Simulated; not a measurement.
# Tl4F8O2Se2, a composed functional: a self-consistent calculation at fixed positions

Program: an electronic-structure code (development build), plane waves with its own PAW datasets. The cell is a known structure type with other elements put in, at an estimated volume, with no exact symmetry. It was generated, and needn't be a real material.

## Input

Lengths are in Å, energies in eV and positions fractional. Keys for the starting density, mixing and convergence are left out.

```yaml
crystal:
  lattice:
    - [6.23388939, 0.26244245, 0.07744493]
    - [2.82999402, -6.62031532, -0.17365704]
    - [-0.08295014, -0.20804743, -6.49844379]
  atoms:
    - { symbol: Tl, position: [0.568159, 0.862076, 0.748205] }
    - { symbol: Tl, position: [0.434986, 0.135421, 0.233494] }
    - { symbol: F, position: [0.120614, 0.233165, 0.940494] }
    - { symbol: F, position: [0.894635, 0.766304, 0.460925] }
    - { symbol: F, position: [0.320496, 0.782585, 0.04642] }
    - { symbol: F, position: [0.666342, 0.229302, 0.555092] }
    - { symbol: F, position: [0.865234, 0.80402, 0.050625] }
    - { symbol: F, position: [0.125343, 0.205863, 0.557154] }
    - { symbol: F, position: [0.661973, 0.220316, 0.9559] }
    - { symbol: F, position: [0.336088, 0.777358, 0.445859] }
    - { symbol: Tl, position: [0.243107, 0.518405, 0.73757] }
    - { symbol: Tl, position: [0.756598, 0.486227, 0.252389] }
    - { symbol: O, position: [0.789702, 0.437237, 0.751686] }
    - { symbol: O, position: [0.230106, 0.533171, 0.245701] }
    - { symbol: Se, position: [0.896014, 0.207389, 0.740245] }
    - { symbol: Se, position: [0.105097, 0.798688, 0.254574] }
kpoints:
  mp_grid: { grid: [3, 3, 3], shift: [0.5, 0.0, 0.0] }
magnetization:
  spin_polarized: false
scf:
  occupations: { method: fermi_dirac }
  lower_state_search: "off"
hamiltonian:
  pseudopotentials: { kind: paw }
  xc: { exchange: { slater: 0.75, rpbe: 0.25 }, correlation: vwn5 }
basis:
  ecutwfc: 420
```

## Result

- Free energy: -63350.8441 eV per cell, -3959.4278 eV per atom (its zero depends on the PAW datasets)
- Energy extrapolated to zero smearing: -63350.8441 eV per cell
- Valence electrons: 152
- k-points at the start of the run: 14
- Spin: not polarised

Electrons near each atom are the smooth valence density's integral over a sphere (radii in Å: Tl 1.40, F 0.96, O 0.95, Se 1.40). The spheres may overlap, only waves up to 11 Å⁻¹ are summed, and the values aren't ionic charges.

| Atom | Electrons |
|---|---|
| Tl 1 | 11.13 |
| Tl 2 | 11.14 |
| F 3 | 6.70 |
| F 4 | 6.67 |
| F 5 | 6.69 |
| F 6 | 6.74 |
| F 7 | 6.68 |
| F 8 | 6.70 |
| F 9 | 6.68 |
| F 10 | 6.72 |
| Tl 11 | 11.12 |
| Tl 12 | 11.11 |
| O 13 | 5.90 |
| O 14 | 5.60 |
| Se 15 | 16.89 |
| Se 16 | 15.90 |

Long-wave Fourier components of the smooth valence density, as its integral over the cell times exp(-iG·r), in electrons:

| h k l | d, Å | Re | Im |
|---|---|---|---|
| 0 1 0 | 6.724 | -0.40 | -0.98 |
| 0 0 1 | 6.488 | -0.90 | 1.03 |
| 1 0 0 | 5.830 | 11.6 | -0.53 |
| 1 1 0 | 5.471 | 12.1 | 0.15 |
| 0 1 1 | 4.820 | 29.3 | -1.48 |
| 0 1 -1 | 4.531 | -25.1 | -0.87 |
| 1 0 -1 | 4.441 | 13.9 | -0.97 |
| 1 0 1 | 4.239 | -18.0 | 1.74 |
| 1 1 1 | 4.196 | 14.6 | 0.93 |
| 1 1 -1 | 4.169 | -18.3 | 1.99 |
| 1 -1 0 | 3.789 | -23.7 | 0.01 |
| 1 2 0 | 3.500 | -22.4 | 0.58 |
| 1 -1 -1 | 3.369 | 44.5 | 1.49 |
| 0 2 0 | 3.362 | -40.1 | 2.85 |

This state isn't known to be the ground state.
